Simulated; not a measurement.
# In2Sb4S8Br2, a composed functional: a self-consistent calculation at fixed positions

Program: an electronic-structure code (development build), plane waves with its own PAW datasets. The cell is a known structure type with other elements put in, then strained and with its atoms displaced. It was generated, and needn't be a real material.

## Input

Lengths are in Å, energies in eV and positions fractional. Keys for the starting density, mixing and convergence are left out.

```yaml
crystal:
  lattice:
    - [-0.021757, 3.948359, 0.030453]
    - [10.1476, -2.030642, 0.003625]
    - [-4.671095, 1.91992, -10.300133]
  atoms:
    - { symbol: In, position: [0.364687, 0.095296, 0.436988] }
    - { symbol: In, position: [0.74402, 0.89397, 0.552019] }
    - { symbol: Sb, position: [0.046286, 0.343692, 0.208016] }
    - { symbol: Sb, position: [0.944767, 0.707238, 0.801576] }
    - { symbol: Sb, position: [0.320504, 0.681466, 0.077453] }
    - { symbol: Sb, position: [0.701473, 0.305218, 0.919778] }
    - { symbol: S, position: [0.192332, 0.074125, 0.645862] }
    - { symbol: S, position: [0.771103, 0.884478, 0.319988] }
    - { symbol: S, position: [0.66803, 0.517789, 0.15356] }
    - { symbol: S, position: [0.310377, 0.499935, 0.865627] }
    - { symbol: S, position: [0.381704, 0.168556, 0.218379] }
    - { symbol: S, position: [0.572982, 0.864406, 0.782325] }
    - { symbol: S, position: [0.086013, 0.166412, 0.945233] }
    - { symbol: S, position: [0.874636, 0.810631, 0.010166] }
    - { symbol: Br, position: [0.925193, 0.314206, 0.530446] }
    - { symbol: Br, position: [0.072143, 0.638101, 0.436125] }
kpoints:
  mp_grid: { grid: [5, 2, 2], shift: [0.5, 0.0, 0.5] }
magnetization:
  spin_polarized: false
scf:
  occupations: { method: fermi_dirac, width: 0.0302 }
  lower_state_search: "off"
hamiltonian:
  pseudopotentials: { kind: paw }
  xc: { exchange: { rpw86: 0.38, pbe: 0.62 }, correlation: pbesol }
basis:
  ecutwfc: 420
```

## Result

- Free energy: -50195.5215 eV per cell, -3137.2201 eV per atom (its zero depends on the PAW datasets)
- Energy extrapolated to zero smearing: -50195.5215 eV per cell
- Valence electrons: 148
- k-points at the start of the run: 10
- Spin: not polarised

Electrons near each atom are the smooth valence density's integral over a sphere (radii in Å: In 1.40, Sb 1.40, S 1.32, Br 1.40). The spheres may overlap, only waves up to 11 Å⁻¹ are summed, and the values aren't ionic charges.

| Atom | Electrons |
|---|---|
| In 1 | 11.31 |
| In 2 | 11.42 |
| Sb 3 | 12.86 |
| Sb 4 | 13.21 |
| Sb 5 | 13.03 |
| Sb 6 | 12.98 |
| S 7 | 5.39 |
| S 8 | 5.20 |
| S 9 | 5.24 |
| S 10 | 5.34 |
| S 11 | 5.20 |
| S 12 | 5.26 |
| S 13 | 5.33 |
| S 14 | 5.59 |
| Br 15 | 6.04 |
| Br 16 | 6.03 |

Long-wave Fourier components of the smooth valence density, as its integral over the cell times exp(-iG·r), in electrons:

| h k l | d, Å | Re | Im |
|---|---|---|---|
| 0 0 1 | 10.306 | 11.9 | -1.65 |
| 0 1 0 | 9.229 | -0.01 | 2.52 |
| 0 1 -1 | 8.958 | -15.2 | -4.62 |
| 0 1 1 | 5.788 | -40.2 | 7.97 |
| 0 1 -2 | 5.589 | 2.97 | -2.68 |
| 0 0 2 | 5.153 | 10.6 | 6.06 |
| 0 2 -1 | 5.065 | -21.4 | 3.77 |
| 0 2 0 | 4.614 | -25.1 | 2.07 |
| 0 2 -2 | 4.479 | -5.99 | -1.05 |
| 0 1 2 | 3.869 | 14.4 | 0.54 |
| 1 -1 1 | 3.857 | 5.35 | 6.24 |
| 1 0 0 | 3.853 | 11.7 | 3.22 |
| 0 1 -3 | 3.769 | -21.3 | 1.23 |
| 1 -1 0 | 3.758 | -4.61 | 1.16 |

This state isn't known to be the ground state.
